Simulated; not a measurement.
# Au3Ga3La3, r2SCAN: a self-consistent calculation at fixed positions

Program: an electronic-structure code (development build), plane waves with its own PAW datasets. The cell is a known structure type with other elements put in, at an estimated volume. It was generated, and needn't be a real material.

## Input

Lengths are in Å, energies in eV and positions fractional. Keys for the starting density, mixing and convergence are left out.

```yaml
crystal:
  lattice:
    - [8.098218, 0.0, 0.0]
    - [-4.049109, 7.013264, 0.0]
    - [0.0, 0.0, 3.708066]
  atoms:
    - { symbol: Au, position: [0.0, 0.0, 0.0] }
    - { symbol: Au, position: [0.3333, 0.6667, 0.5] }
    - { symbol: Au, position: [0.6667, 0.3333, 0.5] }
    - { symbol: Ga, position: [0.2816, 0.0, 0.5] }
    - { symbol: Ga, position: [0.7184, 0.7184, 0.5] }
    - { symbol: Ga, position: [0.0, 0.2816, 0.5] }
    - { symbol: La, position: [0.6152, 0.0, 0.0] }
    - { symbol: La, position: [0.3848, 0.3848, 0.0] }
    - { symbol: La, position: [0.0, 0.6152, 0.0] }
kpoints:
  mp_grid: { grid: [3, 3, 5], shift: [0.0, 0.0, 0.5] }
magnetization:
  spin_polarized: false
scf:
  occupations: { method: fermi_dirac, width: 0.0377 }
  lower_state_search: "off"
hamiltonian:
  pseudopotentials: { kind: paw }
  xc: r2scan
basis:
  ecutwfc: 500
```

## Result

- Free energy: -69661.8943 eV per cell, -7740.2105 eV per atom (its zero depends on the PAW datasets)
- Energy extrapolated to zero smearing: -69661.8813 eV per cell
- Valence electrons: 129
- k-points at the start of the run: 12
- Spin: not polarised

Electrons near each atom are the smooth valence density's integral over a sphere (radii in Å: Au 1.40, Ga 1.40, La 1.40). The spheres may overlap, only waves up to 11 Å⁻¹ are summed, and the values aren't ionic charges.

| Atom | Electrons |
|---|---|
| Au 1 | 17.84 |
| Au 2 | 17.96 |
| Au 3 | 17.96 |
| Ga 4 | 11.93 |
| Ga 5 | 11.93 |
| Ga 6 | 11.93 |
| La 7 | 8.19 |
| La 8 | 8.19 |
| La 9 | 8.19 |

Long-wave Fourier components of the smooth valence density, as the integral over the cell of the density times exp(-iG·r), in electrons:

| h k l | d, Å | Re | Im |
|---|---|---|---|
| 0 1 0 | 7.013 | 2.87 | 0.00 |
| 1 0 0 | 7.013 | 2.87 | 0.00 |
| 1 -1 0 | 7.013 | 2.85 | 0.00 |
| 1 1 0 | 4.049 | 21.4 | -10.7 |
| 2 -1 0 | 4.049 | 21.4 | 10.7 |
| 1 -2 0 | 4.049 | 21.4 | -10.7 |
| 0 0 1 | 3.708 | -27.7 | 0.00 |
| 0 2 0 | 3.507 | -2.10 | 0.00 |
| 2 0 0 | 3.507 | -2.10 | 0.00 |
| 2 -2 0 | 3.507 | -2.07 | 0.00 |
| 0 1 1 | 3.278 | 17.2 | 0.00 |
| 0 1 -1 | 3.278 | 17.2 | 0.00 |
| 1 0 1 | 3.278 | 17.2 | 0.00 |
| 1 0 -1 | 3.278 | 17.2 | 0.00 |

This state isn't known to be the ground state.
